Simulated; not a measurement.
# Si2SrNi2, r2SCAN: a self-consistent calculation at fixed positions

Program: an electronic-structure code (development build), plane waves with its own PAW datasets. The cell is disordered. It was generated, and needn't be a real material.

## Input

Lengths are in Å, energies in eV and positions fractional. Keys for the starting density, mixing and convergence are left out.

```yaml
crystal:
  lattice:
    - [4.78168, 0.644458, -0.038919]
    - [0.352218, 4.267831, 0.52194]
    - [-0.410341, 0.398644, 4.85863]
  atoms:
    - { symbol: Si, position: [0.241514, 0.232705, 0.827113] }
    - { symbol: Si, position: [0.298562, 0.055636, 0.339511] }
    - { symbol: Sr, position: [0.856139, 0.633022, 0.336814] }
    - { symbol: Ni, position: [0.765442, 0.113787, 0.79412] }
    - { symbol: Ni, position: [0.483489, 0.680955, 0.797712] }
kpoints:
  mp_grid: { grid: [4, 5, 4], shift: [0.0, 0.0, 0.5] }
magnetization:
  spin_polarized: false
scf:
  occupations: { method: fermi_dirac }
  lower_state_search: "off"
hamiltonian:
  pseudopotentials: { kind: paw }
  xc: r2scan
basis:
  ecutwfc: 500
```

## Result

- Free energy: -16522.7067 eV per cell, -3304.5413 eV per atom (its zero depends on the PAW datasets)
- Energy extrapolated to zero smearing: -16522.6468 eV per cell
- Valence electrons: 54
- k-points at the start of the run: 40
- Spin: not polarised

Electrons near each atom are the smooth valence density's integral over a sphere (radii in Å: Si 1.40, Sr 1.40, Ni 1.38). The spheres may overlap, only waves up to 11 Å⁻¹ are summed, and the values aren't ionic charges.

| Atom | Electrons |
|---|---|
| Si 1 | 3.41 |
| Si 2 | 3.22 |
| Sr 3 | 8.17 |
| Ni 4 | 17.52 |
| Ni 5 | 17.64 |

Long-wave Fourier components of the smooth valence density, as its integral over the cell times exp(-iG·r), in electrons:

| h k l | d, Å | Re | Im |
|---|---|---|---|
| 0 0 1 | 4.761 | 5.27 | 24.8 |
| 1 0 0 | 4.677 | -10.6 | 15.0 |
| 0 1 0 | 4.116 | 3.03 | 5.83 |
| 1 0 -1 | 3.570 | 3.38 | 16.4 |
| 1 1 0 | 3.523 | 10.1 | -4.41 |
| 0 1 1 | 3.513 | 3.37 | 5.51 |
| 1 0 1 | 3.143 | -13.7 | -12.7 |
| 1 1 1 | 2.962 | 8.33 | 19.3 |
| 0 1 -1 | 2.825 | 2.17 | -6.90 |
| 1 -1 0 | 2.785 | -1.86 | 18.2 |
| 1 1 -1 | 2.717 | 5.05 | -19.0 |
| 1 -1 -1 | 2.677 | 24.6 | 12.0 |
| 0 0 2 | 2.380 | -21.9 | 16.6 |
| 2 0 0 | 2.339 | -1.34 | 7.96 |

This state isn't known to be the ground state.
